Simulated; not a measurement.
# Na5SCoO2, PBE: a self-consistent calculation at fixed positions

Program: an electronic-structure code (development build), plane waves with its own PAW datasets. The cell is disordered. It was generated, and needn't be a real material.

## Input

Lengths are in Å, energies in eV and positions fractional. Keys for the starting density, mixing and convergence are left out.

```yaml
crystal:
  lattice:
    - [5.882144, -0.501279, 0.78479]
    - [-0.143014, 6.820801, -0.766049]
    - [-0.230381, 0.687929, 4.668607]
  atoms:
    - { symbol: Na, position: [0.923112, 0.174306, 0.104269] }
    - { symbol: S, position: [0.428628, 0.552273, 0.683214] }
    - { symbol: Na, position: [0.443194, 0.316011, 0.224734] }
    - { symbol: Na, position: [0.865003, 0.465911, 0.593464] }
    - { symbol: Na, position: [0.286164, 0.88009, 0.435925] }
    - { symbol: Na, position: [0.697454, 0.738562, 0.078029] }
    - { symbol: Co, position: [0.125558, 0.579358, 0.064331] }
    - { symbol: O, position: [0.926452, 0.952906, 0.694548] }
    - { symbol: O, position: [0.361094, 0.011458, 0.912459] }
kpoints:
  mp_grid: { grid: [3, 3, 4], shift: [0.0, 0.0, 0.5] }
magnetization:
  spin_polarized: false
scf:
  occupations: { method: fermi_dirac }
  lower_state_search: "off"
hamiltonian:
  pseudopotentials: { kind: paw }
  xc: pbe
basis:
  ecutwfc: 420
```

## Result

- Free energy: -14590.3666 eV per cell, -1621.1518 eV per atom (its zero depends on the PAW datasets)
- Energy extrapolated to zero smearing: -14590.1000 eV per cell
- Valence electrons: 80
- k-points at the start of the run: 18
- Spin: not polarised

Electrons near each atom are the smooth valence density's integral over a sphere (radii in Å: Na 1.40, S 1.32, Co 1.39, O 0.95). The spheres may overlap, only waves up to 11 Å⁻¹ are summed, and the values aren't ionic charges.

| Atom | Electrons |
|---|---|
| Na 1 | 8.23 |
| S 2 | 5.21 |
| Na 3 | 8.27 |
| Na 4 | 8.29 |
| Na 5 | 8.29 |
| Na 6 | 8.26 |
| Co 7 | 16.08 |
| O 8 | 5.33 |
| O 9 | 5.32 |

Long-wave Fourier components of the smooth valence density, as its integral over the cell times exp(-iG·r), in electrons:

| h k l | d, Å | Re | Im |
|---|---|---|---|
| 0 1 0 | 6.810 | -9.64 | 7.85 |
| 1 0 0 | 5.897 | 8.45 | -8.39 |
| 1 -1 0 | 4.753 | -8.66 | -0.89 |
| 0 0 1 | 4.708 | 15.3 | -8.12 |
| 1 1 0 | 4.211 | -0.18 | 1.34 |
| 0 1 1 | 3.955 | -8.49 | 5.87 |
| 1 0 1 | 3.821 | -0.11 | 0.51 |
| 0 1 -1 | 3.795 | -0.50 | -2.53 |
| 1 0 -1 | 3.553 | 10.8 | -4.99 |
| 0 2 0 | 3.405 | 9.94 | -2.65 |
| 1 -1 1 | 3.395 | 1.55 | 13.7 |
| 1 -1 -1 | 3.297 | -1.72 | 10.8 |
| 1 1 1 | 3.273 | -2.88 | 15.0 |
| 1 -2 0 | 3.118 | 10.7 | 2.15 |

This state isn't known to be the ground state.
